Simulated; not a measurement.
# O6HP2, LDA: a self-consistent calculation at fixed positions

Program: an electronic-structure code (development build), plane waves with its own PAW datasets. The cell is a known structure type with other elements put in, at an estimated volume. It was generated, and needn't be a real material.

## Input

Lengths are in Å, energies in eV and positions fractional. Keys for the starting density, mixing and convergence are left out.

```yaml
crystal:
  lattice:
    - [0.0, 3.405269, 0.0]
    - [4.466076, -1.702635, 0.0]
    - [2.495496, 0.0, -6.176575]
  atoms:
    - { symbol: O, position: [0.306, 0.612, 0.5623] }
    - { symbol: O, position: [0.694, 0.388, 0.4377] }
    - { symbol: H, position: [0.0, 0.0, 0.0] }
    - { symbol: P, position: [0.188, 0.376, 0.3603] }
    - { symbol: P, position: [0.812, 0.624, 0.6397] }
    - { symbol: O, position: [0.331, 0.662, 0.1265] }
    - { symbol: O, position: [0.669, 0.338, 0.8735] }
    - { symbol: O, position: [0.027, 0.054, 0.3024] }
    - { symbol: O, position: [0.973, 0.946, 0.6976] }
kpoints:
  mp_grid: { grid: [6, 4, 3], shift: [0.0, 0.0, 0.5] }
magnetization:
  spin_polarized: false
scf:
  occupations: { method: fermi_dirac }
  lower_state_search: "off"
hamiltonian:
  pseudopotentials: { kind: paw }
  xc: lda
basis:
  ecutwfc: 420
```

## Result

- Free energy: -4791.6886 eV per cell, -532.4098 eV per atom (its zero depends on the PAW datasets)
- Energy extrapolated to zero smearing: -4791.6045 eV per cell
- Valence electrons: 47
- k-points at the start of the run: 38
- Spin: not polarised

Electrons near each atom are the smooth valence density's integral over a sphere (radii in Å: O 0.95, H 0.66, P 1.39). The spheres may overlap, only waves up to 11 Å⁻¹ are summed, and the values aren't ionic charges.

| Atom | Electrons |
|---|---|
| O 1 | 5.78 |
| O 2 | 5.78 |
| H 3 | 0.23 |
| P 4 | 7.31 |
| P 5 | 7.31 |
| O 6 | 5.61 |
| O 7 | 5.61 |
| O 8 | 5.64 |
| O 9 | 5.64 |

Long-wave Fourier components of the smooth valence density, as its integral over the cell times exp(-iG·r), in electrons:

| h k l | d, Å | Re | Im |
|---|---|---|---|
| 0 0 1 | 6.177 | -9.82 | 0.00 |
| 0 1 1 | 4.255 | 0.82 | 0.00 |
| 0 1 0 | 4.141 | -6.47 | 0.00 |
| 1 0 0 | 3.149 | 2.95 | 0.00 |
| 1 -1 0 | 3.149 | 2.95 | 0.00 |
| 0 1 2 | 3.092 | 5.05 | 0.00 |
| 0 0 2 | 3.088 | -1.29 | 0.00 |
| 1 0 1 | 2.983 | -9.20 | 0.00 |
| 1 -1 -1 | 2.983 | -9.20 | 0.00 |
| 0 1 -1 | 2.964 | 2.87 | 0.00 |
| 1 -1 1 | 2.657 | 2.10 | 0.00 |
| 1 0 -1 | 2.657 | 2.10 | 0.00 |
| 1 0 2 | 2.381 | -16.3 | 0.00 |
| 1 -1 -2 | 2.381 | -16.3 | 0.00 |

This state isn't known to be the ground state.
